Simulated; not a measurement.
# Bi4La2Au2, PBE: a self-consistent calculation at fixed positions

Program: an electronic-structure code (development build), plane waves with its own PAW datasets. The cell is strained, with displaced atoms. It was generated, and needn't be a real material.

## Input

Lengths are in Å, energies in eV and positions fractional. Keys for the starting density, mixing and convergence are left out.

```yaml
crystal:
  lattice:
    - [4.69884, 0.097465, 0.05395]
    - [0.097465, 4.65561, -0.013972]
    - [0.115951, -0.03003, 10.829081]
  atoms:
    - { symbol: Bi, position: [0.276, 0.238329, 0.813572] }
    - { symbol: Bi, position: [0.742627, 0.766354, 0.181855] }
    - { symbol: La, position: [0.741857, 0.761349, 0.758469] }
    - { symbol: La, position: [0.270311, 0.2274, 0.235155] }
    - { symbol: Bi, position: [0.759411, 0.257658, 0.490383] }
    - { symbol: Bi, position: [0.250572, 0.744563, 0.505247] }
    - { symbol: Au, position: [0.747997, 0.253362, 0.001475] }
    - { symbol: Au, position: [0.265187, 0.730756, 0.004946] }
kpoints:
  mp_grid: { grid: [4, 4, 2], shift: [0.0, 0.0, 0.5] }
magnetization:
  spin_polarized: false
scf:
  occupations: { method: fermi_dirac }
  lower_state_search: "off"
hamiltonian:
  pseudopotentials: { kind: paw }
  xc: pbe
basis:
  ecutwfc: 420
```

## Result

- Free energy: -88389.8518 eV per cell, -11048.7315 eV per atom (its zero depends on the PAW datasets)
- Energy extrapolated to zero smearing: -88389.8067 eV per cell
- Valence electrons: 120
- k-points at the start of the run: 16
- Spin: not polarised

Electrons near each atom are the smooth valence density's integral over a sphere (radii in Å: Bi 1.40, La 1.40, Au 1.40). The spheres may overlap, only waves up to 11 Å⁻¹ are summed, and the values aren't ionic charges.

| Atom | Electrons |
|---|---|
| Bi 1 | 12.89 |
| Bi 2 | 12.90 |
| La 3 | 8.17 |
| La 4 | 8.18 |
| Bi 5 | 12.81 |
| Bi 6 | 12.81 |
| Au 7 | 17.75 |
| Au 8 | 17.75 |

Long-wave Fourier components of the smooth valence density, as its integral over the cell times exp(-iG·r), in electrons:

| h k l | d, Å | Re | Im |
|---|---|---|---|
| 0 0 1 | 10.827 | 21.1 | -0.93 |
| 0 0 2 | 5.413 | 24.9 | -1.73 |
| 1 0 0 | 4.695 | -4.65 | 0.22 |
| 0 1 0 | 4.652 | 0.35 | -0.09 |
| 1 0 1 | 4.343 | 4.30 | -0.49 |
| 0 1 -1 | 4.285 | -6.58 | 0.53 |
| 1 0 -1 | 4.273 | -10.7 | 0.84 |
| 0 1 1 | 4.265 | 5.89 | -0.76 |
| 0 0 3 | 3.609 | -11.8 | -3.32 |
| 1 0 2 | 3.587 | 11.2 | -0.27 |
| 0 1 -2 | 3.540 | -19.2 | 0.49 |
| 0 1 2 | 3.517 | 9.48 | 0.00 |
| 1 0 -2 | 3.508 | -8.34 | 0.74 |
| 1 1 0 | 3.376 | 16.3 | 0.87 |

This state isn't known to be the ground state.
